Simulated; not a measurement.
# CoFe, PBE: a self-consistent calculation at fixed positions

Program: an electronic-structure code (development build), plane waves with its own PAW datasets. The cell is a known structure type with other elements put in, at an estimated volume. It was generated, and needn't be a real material.

## Input

Lengths are in Å, energies in eV and positions fractional. Keys for the starting density, mixing and convergence are left out.

```yaml
crystal:
  lattice:
    - [2.46681961, 0.0, 0.0]
    - [-1.2334098, 2.13632845, 0.0]
    - [0.0, 0.0, 3.99624776]
  atoms:
    - { symbol: Co, position: [0.333333333, 0.666666667, 0.25], spin: 2.99, spin_axis: [0.0, 0.0, 1.0] }
    - { symbol: Fe, position: [0.666666667, 0.333333333, 0.75], spin: 3.99, spin_axis: [0.86603, 0.0, 0.5] }
kpoints:
  mp_grid: { grid: [8, 8, 5], shift: [0.0, 0.0, 0.0] }
magnetization:
  noncollinear: true
  spin_orbit: false
scf:
  occupations: { method: fermi_dirac }
hamiltonian:
  pseudopotentials: { kind: paw }
  xc: pbe
basis:
  ecutwfc: 420
```

## Result

The moments were held by a constraint that the input above leaves out: spin_locking {"lock_directions": true}.

- Free energy: -9606.4000 eV per cell, -4803.2000 eV per atom (its zero depends on the PAW datasets)
- Energy extrapolated to zero smearing: -9606.3339 eV per cell
- Valence electrons: 33
- k-points at the start of the run: 30
- Spin: spinor wavefunctions
- Total spin moment of the cell: about (1.1, 0.0, 1.5) μB

Electrons near each atom are the smooth valence density's integral over a sphere (radii in Å: Co 1.39, Fe 1.40). The spheres may overlap, only waves up to 11 Å⁻¹ are summed, and the values aren't ionic charges. The spin moments are the program's own, under a smooth weight round each atom that overlaps its neighbours', so an atom can show some of a neighbour's spin and they needn't add up to the total.

| Atom | Electrons | Spin moment (x, y, z), μB |
|---|---|---|
| Co 1 | 17.17 | 0.03, 0.00, 0.95 |
| Fe 2 | 16.29 | 1.03, 0.00, 0.61 |

Long-wave Fourier components of the smooth valence density, as its integral over the cell times exp(-iG·r), in electrons:

| h k l | d, Å | Re | Im |
|---|---|---|---|
| 0 0 1 | 3.996 | 0.00 | -1.11 |
| 0 1 0 | 2.136 | -9.46 | 1.03 |
| 1 0 0 | 2.136 | -9.46 | -1.03 |
| 1 -1 0 | 2.136 | -9.46 | 1.03 |
| 0 0 2 | 1.998 | -17.8 | 0.00 |
| 0 1 1 | 1.884 | 14.6 | 0.59 |
| 0 1 -1 | 1.884 | -14.6 | -0.59 |
| 1 0 1 | 1.884 | -14.6 | 0.59 |
| 1 0 -1 | 1.884 | 14.6 | -0.59 |
| 1 -1 1 | 1.884 | 14.6 | 0.59 |
| 1 -1 -1 | 1.884 | -14.6 | -0.59 |
| 0 1 2 | 1.459 | 6.25 | -0.99 |
| 0 1 -2 | 1.459 | 6.25 | -0.99 |
| 1 0 2 | 1.459 | 6.25 | 0.99 |
